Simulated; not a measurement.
# ScO, a composed functional: a self-consistent calculation at fixed positions

Program: an electronic-structure code (development build), plane waves with its own PAW datasets. The cell is a known structure type with other elements put in, at an estimated volume. It was generated, and needn't be a real material.

## Input

Lengths are in Å, energies in eV and positions fractional. Keys for the starting density, mixing and convergence are left out.

```yaml
crystal:
  lattice:
    - [0.0, 2.250451, 2.250451]
    - [2.250451, 0.0, 2.250451]
    - [2.250451, 2.250451, 0.0]
  atoms:
    - { symbol: Sc, position: [0.0, 0.0, 0.0] }
    - { symbol: O, position: [0.5, 0.5, 0.5] }
kpoints:
  mp_grid: { grid: [7, 7, 7], shift: [0.0, 0.0, 0.0] }
magnetization:
  spin_polarized: false
scf:
  occupations: { method: fermi_dirac }
  lower_state_search: "off"
hamiltonian:
  pseudopotentials: { kind: paw }
  xc:
    exchange: { pbe: { weight: 1.0, kappa: 1.03, mu: 0.1402 } }
    correlation: lyp
basis:
  ecutwfc: 420
```

## Result

- Free energy: -2680.2486 eV per cell, -1340.1243 eV per atom (its zero depends on the PAW datasets)
- Energy extrapolated to zero smearing: -2680.2312 eV per cell
- Valence electrons: 17
- k-points at the start of the run: 20
- Spin: not polarised

Electrons near each atom are the smooth valence density's integral over a sphere (radii in Å: Sc 1.40, O 0.95). The spheres may overlap, only waves up to 11 Å⁻¹ are summed, and the values aren't ionic charges.

| Atom | Electrons |
|---|---|
| Sc 1 | 9.94 |
| O 2 | 5.72 |

Long-wave Fourier components of the smooth valence density, as its integral over the cell times exp(-iG·r), in electrons:

| h k l | d, Å | Re | Im |
|---|---|---|---|
| 0 0 1 | 2.599 | 1.58 | 0.00 |
| 0 1 0 | 2.599 | 1.58 | 0.00 |
| 1 0 0 | 2.599 | 1.58 | 0.00 |
| 1 1 1 | 2.599 | 1.58 | 0.00 |
| 0 1 1 | 2.251 | 8.31 | 0.00 |
| 1 0 1 | 2.251 | 8.31 | 0.00 |
| 1 1 0 | 2.251 | 8.31 | 0.00 |
| 1 2 1 | 1.591 | 4.76 | 0.00 |
| 2 1 1 | 1.591 | 4.76 | 0.00 |
| 0 1 -1 | 1.591 | 4.76 | 0.00 |
| 1 0 -1 | 1.591 | 4.76 | 0.00 |
| 1 1 2 | 1.591 | 4.76 | 0.00 |
| 1 -1 0 | 1.591 | 4.76 | 0.00 |
| 0 1 2 | 1.357 | 0.42 | 0.00 |

This state isn't known to be the ground state.
